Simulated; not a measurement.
# Pt4Sb8, r2SCAN: a self-consistent calculation at fixed positions

Program: an electronic-structure code (development build), plane waves with its own PAW datasets. The cell is a known structure type with other elements put in, at an estimated volume, with no exact symmetry. It was generated, and needn't be a real material.

## Input

Lengths are in Å, energies in eV and positions fractional. Keys for the starting density, mixing and convergence are left out.

```yaml
crystal:
  lattice:
    - [6.27250888, -0.06246158, -0.03260405]
    - [-0.06246158, 6.48446584, 0.10028964]
    - [-0.03260405, 0.10028964, 6.16806041]
  atoms:
    - { symbol: Pt, position: [0.009578, 0.05991, 0.999542] }
    - { symbol: Pt, position: [0.496691, 0.989437, 0.513352] }
    - { symbol: Pt, position: [0.500797, 0.480809, 0.015211] }
    - { symbol: Pt, position: [0.992532, 0.467307, 0.478371] }
    - { symbol: Sb, position: [0.361507, 0.328223, 0.389683] }
    - { symbol: Sb, position: [0.096547, 0.572095, 0.912282] }
    - { symbol: Sb, position: [0.889078, 0.115225, 0.654691] }
    - { symbol: Sb, position: [0.5931, 0.854355, 0.130026] }
    - { symbol: Sb, position: [0.58493, 0.630523, 0.613481] }
    - { symbol: Sb, position: [0.888821, 0.375973, 0.141678] }
    - { symbol: Sb, position: [0.110773, 0.865975, 0.404155] }
    - { symbol: Sb, position: [0.384753, 0.081033, 0.904609] }
kpoints:
  mp_grid: { grid: [3, 3, 3], shift: [0.0, 0.0, 0.5] }
magnetization:
  spin_polarized: false
scf:
  occupations: { method: fermi_dirac }
  lower_state_search: "off"
hamiltonian:
  pseudopotentials: { kind: paw }
  xc: r2scan
basis:
  ecutwfc: 500
```

## Result

- Free energy: -102138.1338 eV per cell, -8511.5111 eV per atom (its zero depends on the PAW datasets)
- Energy extrapolated to zero smearing: -102138.1018 eV per cell
- Valence electrons: 192
- k-points at the start of the run: 14
- Spin: not polarised

Electrons near each atom are the smooth valence density's integral over a sphere (radii in Å: Pt 1.40, Sb 1.40). The spheres may overlap, only waves up to 11 Å⁻¹ are summed, and the values aren't ionic charges.

| Atom | Electrons |
|---|---|
| Pt 1 | 17.56 |
| Pt 2 | 17.48 |
| Pt 3 | 17.24 |
| Pt 4 | 17.46 |
| Sb 5 | 13.39 |
| Sb 6 | 13.43 |
| Sb 7 | 13.56 |
| Sb 8 | 13.43 |
| Sb 9 | 13.28 |
| Sb 10 | 13.99 |
| Sb 11 | 13.25 |
| Sb 12 | 13.54 |

Long-wave Fourier components of the smooth valence density, as its integral over the cell times exp(-iG·r), in electrons:

| h k l | d, Å | Re | Im |
|---|---|---|---|
| 0 1 0 | 6.481 | 0.98 | -10.4 |
| 1 0 0 | 6.271 | 0.39 | -4.22 |
| 0 0 1 | 6.165 | 1.15 | -4.15 |
| 1 -1 0 | 4.551 | -3.69 | 9.61 |
| 0 1 1 | 4.539 | -3.68 | 1.55 |
| 1 1 0 | 4.464 | -8.52 | -15.9 |
| 1 0 -1 | 4.419 | 2.44 | 1.15 |
| 0 1 -1 | 4.398 | -2.51 | -12.5 |
| 1 0 1 | 4.375 | -0.45 | -0.74 |
| 1 -1 -1 | 3.714 | 19.9 | 1.03 |
| 1 1 1 | 3.641 | 15.9 | 2.19 |
| 1 -1 1 | 3.611 | 10.4 | 4.65 |
| 1 1 -1 | 3.591 | 16.3 | -8.85 |
| 0 2 0 | 3.240 | 44.9 | 2.57 |

This state isn't known to be the ground state.
